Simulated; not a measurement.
# In4Pt4, r2SCAN: a self-consistent calculation at fixed positions

Program: an electronic-structure code (development build), plane waves with its own PAW datasets. The cell is a known structure type with other elements put in, at an estimated volume. It was generated, and needn't be a real material.

## Input

Lengths are in Å, energies in eV and positions fractional. Keys for the starting density, mixing and convergence are left out.

```yaml
crystal:
  lattice:
    - [4.987088, 0.0, 0.0]
    - [0.0, 4.066173, 0.0]
    - [0.0, 0.0, 7.56047]
  atoms:
    - { symbol: In, position: [0.25, 0.5, 0.18132] }
    - { symbol: In, position: [0.75, 0.5, 0.81868] }
    - { symbol: Pt, position: [0.25, 0.0, 0.41838] }
    - { symbol: Pt, position: [0.75, 0.0, 0.58162] }
    - { symbol: In, position: [0.25, 0.0, 0.75927] }
    - { symbol: In, position: [0.75, 0.0, 0.24073] }
    - { symbol: Pt, position: [0.0, 0.5, 0.5] }
    - { symbol: Pt, position: [0.5, 0.5, 0.5] }
kpoints:
  mp_grid: { grid: [4, 5, 3], shift: [0.0, 0.0, 0.0] }
magnetization:
  spin_polarized: false
scf:
  occupations: { method: fermi_dirac, width: 0.1228 }
  lower_state_search: "off"
hamiltonian:
  pseudopotentials: { kind: paw }
  xc: r2scan
basis:
  ecutwfc: 500
```

## Result

- Free energy: -72592.1502 eV per cell, -9074.0188 eV per atom (its zero depends on the PAW datasets)
- Energy extrapolated to zero smearing: -72592.0787 eV per cell
- Valence electrons: 124
- k-points at the start of the run: 18
- Spin: not polarised

Electrons near each atom are the smooth valence density's integral over a sphere (radii in Å: In 1.40, Pt 1.40). The spheres may overlap, only waves up to 11 Å⁻¹ are summed, and the values aren't ionic charges.

| Atom | Electrons |
|---|---|
| In 1 | 11.54 |
| In 2 | 11.54 |
| Pt 3 | 17.76 |
| Pt 4 | 17.76 |
| In 5 | 11.52 |
| In 6 | 11.52 |
| Pt 7 | 17.85 |
| Pt 8 | 17.85 |

Long-wave Fourier components of the smooth valence density, as its integral over the cell times exp(-iG·r), in electrons:

| h k l | d, Å | Re | Im |
|---|---|---|---|
| 0 0 1 | 7.561 | -50.6 | 0.00 |
| 1 0 1 | 4.163 | -11.8 | 0.00 |
| 1 0 -1 | 4.163 | 11.8 | 0.00 |
| 0 1 0 | 4.066 | 0.06 | 0.00 |
| 0 0 2 | 3.780 | 10.0 | 0.00 |
| 0 1 1 | 3.581 | -2.96 | 0.00 |
| 0 1 -1 | 3.581 | -2.96 | 0.00 |
| 1 0 2 | 3.013 | 8.98 | 0.00 |
| 1 0 -2 | 3.013 | -8.98 | 0.00 |
| 1 1 1 | 2.909 | 17.6 | 0.00 |
| 1 1 -1 | 2.909 | -17.6 | 0.00 |
| 1 -1 1 | 2.909 | 17.6 | 0.00 |
| 1 -1 -1 | 2.909 | -17.6 | 0.00 |
| 0 1 2 | 2.769 | -14.6 | 0.00 |

This state isn't known to be the ground state.
